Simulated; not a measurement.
# ReS6TaSr2, r2SCAN: a self-consistent calculation at fixed positions

Program: an electronic-structure code (development build), plane waves with its own PAW datasets. The cell is a known structure type with other elements put in, at an estimated volume. It was generated, and needn't be a real material.

## Input

Lengths are in Å, energies in eV and positions fractional. Keys for the starting density, mixing and convergence are left out.

```yaml
crystal:
  lattice:
    - [0.0, 6.5489433, 0.0]
    - [6.5489433, 0.0, 0.0]
    - [3.27447165, 3.27447165, -4.65719172]
  atoms:
    - { symbol: Re, position: [0.0, 0.0, 0.0] }
    - { symbol: S, position: [0.2466, 0.2466, 0.0] }
    - { symbol: S, position: [0.2466, 0.7534, 0.0] }
    - { symbol: S, position: [0.7534, 0.7534, 0.0] }
    - { symbol: S, position: [0.7534, 0.2466, 0.0] }
    - { symbol: Ta, position: [0.5, 0.5, 0.0] }
    - { symbol: S, position: [0.2471, 0.2471, 0.5058] }
    - { symbol: S, position: [0.7529, 0.7529, 0.4942] }
    - { symbol: Sr, position: [0.75, 0.25, 0.5] }
    - { symbol: Sr, position: [0.25, 0.75, 0.5] }
kpoints:
  mp_grid: { grid: [4, 4, 4], shift: [0.0, 0.0, 0.0] }
magnetization:
  spin_polarized: false
scf:
  occupations: { method: fermi_dirac, width: 0.0243 }
  lower_state_search: "off"
hamiltonian:
  pseudopotentials: { kind: paw }
  xc: r2scan
basis:
  ecutwfc: 500
```

## Result

- Free energy: -33382.1648 eV per cell, -3338.2165 eV per atom (its zero depends on the PAW datasets)
- Energy extrapolated to zero smearing: -33382.1606 eV per cell
- Valence electrons: 84
- k-points at the start of the run: 13
- Spin: not polarised

Electrons near each atom are the smooth valence density's integral over a sphere (radii in Å: Re 1.40, S 1.32, Ta 1.40, Sr 1.40). The spheres may overlap, only waves up to 11 Å⁻¹ are summed, and the values aren't ionic charges.

| Atom | Electrons |
|---|---|
| Re 1 | 14.19 |
| S 2 | 5.68 |
| S 3 | 5.68 |
| S 4 | 5.68 |
| S 5 | 5.68 |
| Ta 6 | 11.52 |
| S 7 | 5.66 |
| S 8 | 5.66 |
| Sr 9 | 7.94 |
| Sr 10 | 7.94 |

Long-wave Fourier components of the smooth valence density, as its integral over the cell times exp(-iG·r), in electrons:

| h k l | d, Å | Re | Im |
|---|---|---|---|
| 0 1 0 | 5.357 | 2.57 | 0.00 |
| 0 1 1 | 5.357 | 2.57 | 0.00 |
| 1 0 0 | 5.357 | 2.57 | 0.00 |
| 1 0 1 | 5.357 | 2.57 | 0.00 |
| 0 0 1 | 4.657 | 16.0 | 0.00 |
| 1 1 1 | 4.631 | 15.9 | 0.00 |
| 1 -1 0 | 4.631 | 15.9 | 0.00 |
| 1 1 0 | 3.284 | 20.0 | 0.00 |
| 1 1 2 | 3.284 | 20.0 | 0.00 |
| 1 -1 1 | 3.284 | 20.0 | 0.00 |
| 1 -1 -1 | 3.284 | 20.0 | 0.00 |
| 0 2 1 | 3.275 | 19.9 | 0.00 |
| 2 0 1 | 3.275 | 19.9 | 0.00 |
| 0 1 2 | 2.805 | 1.65 | 0.00 |

This state isn't known to be the ground state.
